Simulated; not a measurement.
# KSn3Co, a composed functional: a self-consistent calculation at fixed positions

Program: an electronic-structure code (development build), plane waves with its own PAW datasets. The cell is a known structure type with other elements put in, at an estimated volume. It was generated, and needn't be a real material.

## Input

Lengths are in Å, energies in eV and positions fractional. Keys for the starting density, mixing and convergence are left out.

```yaml
crystal:
  lattice:
    - [4.796871, 0.0, 0.0]
    - [0.0, 4.796871, 0.0]
    - [0.0, 0.0, 4.796871]
  atoms:
    - { symbol: K, position: [0.0, 0.0, 0.0] }
    - { symbol: Sn, position: [0.0, 0.5, 0.5] }
    - { symbol: Sn, position: [0.5, 0.0, 0.5] }
    - { symbol: Sn, position: [0.5, 0.5, 0.0] }
    - { symbol: Co, position: [0.5, 0.5, 0.5] }
kpoints:
  mp_grid: { grid: [4, 4, 4], shift: [0.5, 0.5, 0.5] }
magnetization:
  spin_polarized: false
scf:
  occupations: { method: fermi_dirac }
  lower_state_search: "off"
hamiltonian:
  pseudopotentials: { kind: paw }
  xc: { exchange: { pbe: 0.52, rpw86: 0.48 }, correlation: lda }
basis:
  ecutwfc: 420
```

## Result

- Free energy: -25046.8765 eV per cell, -5009.3753 eV per atom (its zero depends on the PAW datasets)
- Energy extrapolated to zero smearing: -25046.7739 eV per cell
- Valence electrons: 68
- k-points at the start of the run: 4
- Spin: not polarised

Electrons near each atom are the smooth valence density's integral over a sphere (radii in Å: K 1.40, Sn 1.40, Co 1.39). The spheres may overlap, only waves up to 11 Å⁻¹ are summed, and the values aren't ionic charges.

| Atom | Electrons |
|---|---|
| K 1 | 7.97 |
| Sn 2 | 12.43 |
| Sn 3 | 12.43 |
| Sn 4 | 12.43 |
| Co 5 | 17.45 |

Long-wave Fourier components of the smooth valence density, as its integral over the cell times exp(-iG·r), in electrons:

| h k l | d, Å | Re | Im |
|---|---|---|---|
| 0 0 1 | 4.797 | -19.2 | 0.00 |
| 0 1 0 | 4.797 | -19.2 | 0.00 |
| 1 0 0 | 4.797 | -19.2 | 0.00 |
| 0 1 1 | 3.392 | 10.0 | 0.00 |
| 0 1 -1 | 3.392 | 10.0 | 0.00 |
| 1 0 1 | 3.392 | 10.0 | 0.00 |
| 1 0 -1 | 3.392 | 10.0 | 0.00 |
| 1 1 0 | 3.392 | 10.0 | 0.00 |
| 1 -1 0 | 3.392 | 10.0 | 0.00 |
| 1 1 1 | 2.769 | 15.2 | 0.00 |
| 1 1 -1 | 2.769 | 15.2 | 0.00 |
| 1 -1 1 | 2.769 | 15.2 | 0.00 |
| 1 -1 -1 | 2.769 | 15.2 | 0.00 |
| 0 0 2 | 2.398 | 34.6 | 0.00 |

This state isn't known to be the ground state.
